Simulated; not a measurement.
# YP, a composed functional: a self-consistent calculation at fixed positions

Program: an electronic-structure code (development build), plane waves with its own PAW datasets. The cell is a known structure type with other elements put in, at an estimated volume. It was generated, and needn't be a real material.

## Input

Lengths are in Å, energies in eV and positions fractional. Keys for the starting density, mixing and convergence are left out.

```yaml
crystal:
  lattice:
    - [0.0, 2.861313, 2.861313]
    - [2.861313, 0.0, 2.861313]
    - [2.861313, 2.861313, 0.0]
  atoms:
    - { symbol: "Y", position: [0.5, 0.5, 0.5] }
    - { symbol: P, position: [0.0, 0.0, 0.0] }
kpoints:
  mp_grid: { grid: [5, 5, 5], shift: [0.0, 0.0, 0.0] }
magnetization:
  spin_polarized: false
scf:
  occupations: { method: gaussian, width: 0.0175 }
  lower_state_search: "off"
hamiltonian:
  pseudopotentials: { kind: paw }
  xc: { exchange: r2scan, correlation: pbesol }
basis:
  ecutwfc: 500
```

## Result

- Free energy: -4632.2567 eV per cell, -2316.1284 eV per atom (its zero depends on the PAW datasets)
- Energy extrapolated to zero smearing: -4632.2565 eV per cell
- Valence electrons: 16
- k-points at the start of the run: 10
- Spin: not polarised

Electrons near each atom are the smooth valence density's integral over a sphere (radii in Å: Y 1.40, P 1.39). The spheres may overlap, only waves up to 11 Å⁻¹ are summed, and the values aren't ionic charges.

| Atom | Electrons |
|---|---|
| Y 1 | 8.78 |
| P 2 | 4.69 |

Long-wave Fourier components of the smooth valence density, as the integral over the cell of the density times exp(-iG·r), in electrons:

| h k l | d, Å | Re | Im |
|---|---|---|---|
| 0 1 0 | 3.304 | -3.49 | 0.00 |
| 1 0 0 | 3.304 | -3.49 | 0.00 |
| 0 0 1 | 3.304 | -3.49 | 0.00 |
| 1 1 1 | 3.304 | -3.49 | 0.00 |
| 0 1 1 | 2.861 | 6.60 | 0.00 |
| 1 0 1 | 2.861 | 6.60 | 0.00 |
| 1 1 0 | 2.861 | 6.60 | 0.00 |
| 1 -1 0 | 2.023 | 3.19 | 0.00 |
| 0 1 -1 | 2.023 | 3.19 | 0.00 |
| 1 0 -1 | 2.023 | 3.19 | 0.00 |
| 1 1 2 | 2.023 | 3.19 | 0.00 |
| 1 2 1 | 2.023 | 3.19 | 0.00 |
| 2 1 1 | 2.023 | 3.19 | 0.00 |
| 1 -1 1 | 1.725 | -2.14 | 0.00 |

This state isn't known to be the ground state.
